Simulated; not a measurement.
# Sm2O2, PBE: a self-consistent calculation at fixed positions

Program: an electronic-structure code (development build), plane waves with its own PAW datasets. The cell is a known structure type with other elements put in, at an estimated volume. It was generated, and needn't be a real material.

## Input

Lengths are in Å, energies in eV and positions fractional. Keys for the starting density, mixing and convergence are left out.

```yaml
crystal:
  lattice:
    - [5.27791011, 2.63895506, 2.63895506]
    - [2.63895506, 5.27791011, 2.63895506]
    - [2.63895506, 2.63895506, 5.27791011]
  atoms:
    - { symbol: Sm, position: [0.0, 0.0, 0.0], spin: 6.0 }
    - { symbol: Sm, position: [0.5, 0.5, 0.5], spin: 6.0 }
    - { symbol: O, position: [0.25, 0.25, 0.25] }
    - { symbol: O, position: [0.75, 0.75, 0.75] }
kpoints:
  mp_grid: { grid: [6, 6, 6], shift: [0.0, 0.0, 0.0] }
magnetization:
  spin_polarized: true
scf:
  occupations: { method: gaussian, width: 0.03 }
hamiltonian:
  pseudopotentials: { kind: paw }
  xc: pbe
basis:
  ecutwfc: 420
```

## Result

- Free energy: -17629.8552 eV per cell, -4407.4638 eV per atom (its zero depends on the PAW datasets)
- Energy extrapolated to zero smearing: -17629.8505 eV per cell
- Valence electrons: 44
- k-points at the start of the run: 112 (the crystal's symmetry wasn't imposed)
- Spin: collinear
- Total spin moment of the cell: about 11.9 μB

Electrons near each atom are the smooth valence density's integral over a sphere (radii in Å: Sm 1.40, O 0.95). The spheres may overlap, only waves up to 11 Å⁻¹ are summed, and the values aren't ionic charges. The spin moments are the program's own, from other spheres that don't overlap.

| Atom | Electrons | Spin moment, μB |
|---|---|---|
| Sm 1 | 13.76 | 5.60 |
| Sm 2 | 13.75 | 5.60 |
| O 3 | 5.56 | -0.09 |
| O 4 | 5.56 | -0.09 |

Long-wave Fourier components of the smooth valence density, as its integral over the cell times exp(-iG·r), in electrons:

| h k l | d, Å | Re | Im |
|---|---|---|---|
| 2 2 2 | 3.047 | 8.70 | 0.00 |
| 0 1 1 | 3.047 | 8.70 | 0.00 |
| 1 0 1 | 3.047 | 8.70 | 0.00 |
| 1 1 0 | 3.047 | 8.70 | 0.00 |
| 1 1 2 | 2.639 | 23.7 | 0.00 |
| 1 2 1 | 2.639 | 23.7 | 0.00 |
| 2 1 1 | 2.639 | 23.7 | 0.00 |
| 3 2 3 | 1.866 | 14.5 | 0.00 |
| 3 3 2 | 1.866 | 14.5 | 0.00 |
| 2 3 3 | 1.866 | 14.5 | 0.00 |
| 0 1 -1 | 1.866 | 14.4 | 0.00 |
| 1 0 -1 | 1.866 | 14.4 | 0.00 |
| 1 -1 0 | 1.866 | 14.4 | 0.00 |
| 4 3 3 | 1.591 | 2.41 | 0.00 |

This state isn't known to be the ground state. An open f shell has many self-consistent states, and a run often ends in a higher one.
